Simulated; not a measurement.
# O6Cr2, r2SCAN: a self-consistent calculation at fixed positions

Program: an electronic-structure code (development build), plane waves with its own PAW datasets. The cell is strained, with displaced atoms. It was generated, and needn't be a real material.

## Input

Lengths are in Å, energies in eV and positions fractional. Keys for the starting density, mixing and convergence are left out.

```yaml
crystal:
  lattice:
    - [2.41231512, 4.26285922, 0.06171459]
    - [2.40188435, -4.25702154, -0.02802138]
    - [-0.04040511, -0.06022597, -5.75503872]
  atoms:
    - { symbol: O, position: [0.13908924, 0.46175375, 0.75177114] }
    - { symbol: O, position: [0.45565516, 0.1429432, 0.25127048] }
    - { symbol: Cr, position: [0.9019293, 0.10617227, 0.7491561] }
    - { symbol: Cr, position: [0.10086695, 0.90203995, 0.24645425] }
    - { symbol: O, position: [0.88402753, 0.88402637, 0.00317995] }
    - { symbol: O, position: [0.88579002, 0.87693009, 0.4964226] }
    - { symbol: O, position: [0.66450967, 0.21179631, 0.75136265] }
    - { symbol: O, position: [0.20426227, 0.65801966, 0.25407568] }
kpoints:
  mp_grid: { grid: [4, 4, 3], shift: [0.0, 0.5, 0.0] }
magnetization:
  spin_polarized: false
scf:
  occupations: { method: fermi_dirac, width: 0.0513 }
  lower_state_search: "off"
hamiltonian:
  pseudopotentials: { kind: paw }
  xc: r2scan
basis:
  ecutwfc: 500
```

## Result

- Free energy: -10171.1081 eV per cell, -1271.3885 eV per atom (its zero depends on the PAW datasets)
- Energy extrapolated to zero smearing: -10171.1081 eV per cell
- Valence electrons: 64
- k-points at the start of the run: 24
- Spin: not polarised

Electrons near each atom are the smooth valence density's integral over a sphere (radii in Å: O 0.95, Cr 1.40). The spheres may overlap, only waves up to 11 Å⁻¹ are summed, and the values aren't ionic charges.

| Atom | Electrons |
|---|---|
| O 1 | 5.80 |
| O 2 | 5.80 |
| Cr 3 | 17.02 |
| Cr 4 | 17.29 |
| O 5 | 5.78 |
| O 6 | 5.72 |
| O 7 | 5.83 |
| O 8 | 5.79 |

Long-wave Fourier components of the smooth valence density, as the integral over the cell of the density times exp(-iG·r), in electrons:

| h k l | d, Å | Re | Im |
|---|---|---|---|
| 0 0 1 | 5.754 | 0.11 | -0.29 |
| 1 -1 0 | 4.259 | 2.77 | -0.36 |
| 1 0 0 | 4.195 | 22.4 | 0.83 |
| 0 1 0 | 4.187 | 21.5 | 0.73 |
| 1 -1 -1 | 3.458 | 24.9 | 0.83 |
| 1 0 -1 | 3.427 | 17.8 | -3.82 |
| 1 -1 1 | 3.389 | -24.4 | -0.72 |
| 0 1 -1 | 3.388 | -17.6 | 4.18 |
| 0 1 1 | 3.382 | 18.1 | -4.43 |
| 1 0 1 | 3.354 | -17.4 | 3.78 |
| 0 0 2 | 2.877 | -26.2 | -0.01 |
| 2 -1 0 | 2.448 | 5.40 | 13.1 |
| 1 -2 0 | 2.443 | 5.67 | -13.7 |
| 1 -1 -2 | 2.408 | 13.4 | 0.23 |

This state isn't known to be the ground state. Spin polarisation was switched off, and a magnetic state may lie much lower.
